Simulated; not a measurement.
# Cd2CaS2, a composed functional: a self-consistent calculation at fixed positions

Program: an electronic-structure code (development build), plane waves with its own PAW datasets. The cell is a known structure type with other elements put in, then strained and with its atoms displaced. It was generated, and needn't be a real material.

## Input

Lengths are in Å, energies in eV and positions fractional. Keys for the starting density, mixing and convergence are left out.

```yaml
crystal:
  lattice:
    - [2.36263, 3.879881, 0.209198]
    - [-1.898169, 3.611724, 0.159418]
    - [0.082416, 0.352342, 6.952002]
  atoms:
    - { symbol: Cd, position: [0.324157, 0.326873, 0.372126] }
    - { symbol: Cd, position: [0.665871, 0.663503, 0.617805] }
    - { symbol: Ca, position: [0.000666, 0.987696, 0.996335] }
    - { symbol: S, position: [0.326289, 0.321413, 0.740327] }
    - { symbol: S, position: [0.673538, 0.65877, 0.259377] }
kpoints:
  mp_grid: { grid: [5, 5, 3], shift: [0.0, 0.5, 0.5] }
magnetization:
  spin_polarized: false
scf:
  occupations: { method: cold, width: 0.2824 }
  lower_state_search: "off"
hamiltonian:
  pseudopotentials: { kind: paw }
  xc: { exchange: rpw86, correlation: vwn5 }
basis:
  ecutwfc: 420
```

## Result

- Free energy: -20438.7871 eV per cell, -4087.7574 eV per atom (its zero depends on the PAW datasets)
- Energy extrapolated to zero smearing: -20438.7758 eV per cell
- Valence electrons: 62
- k-points at the start of the run: 38
- Spin: not polarised

Electrons near each atom are the smooth valence density's integral over a sphere (radii in Å: Cd 1.40, Ca 1.40, S 1.32). The spheres may overlap, only waves up to 11 Å⁻¹ are summed, and the values aren't ionic charges.

| Atom | Electrons |
|---|---|
| Cd 1 | 18.92 |
| Cd 2 | 18.92 |
| Ca 3 | 8.42 |
| S 4 | 5.49 |
| S 5 | 5.50 |

Long-wave Fourier components of the smooth valence density, as its integral over the cell times exp(-iG·r), in electrons:

| h k l | d, Å | Re | Im |
|---|---|---|---|
| 0 0 1 | 6.926 | -18.2 | -0.63 |
| 1 0 0 | 3.890 | -11.5 | -0.50 |
| 1 1 0 | 3.710 | -13.6 | -0.76 |
| 0 1 0 | 3.498 | -11.6 | -0.17 |
| 1 0 1 | 3.489 | 4.34 | -0.38 |
| 0 0 2 | 3.463 | 0.30 | 0.33 |
| 1 1 1 | 3.412 | 29.1 | 2.89 |
| 1 0 -1 | 3.302 | 28.0 | -0.17 |
| 0 1 1 | 3.166 | 4.09 | 0.48 |
| 1 1 -1 | 3.145 | 5.00 | 0.43 |
| 0 1 -1 | 3.080 | 27.2 | -0.02 |
| 1 0 2 | 2.673 | 28.0 | 2.24 |
| 1 1 2 | 2.665 | -13.3 | -1.86 |
| 1 0 -2 | 2.508 | -14.1 | 0.42 |

This state isn't known to be the ground state.
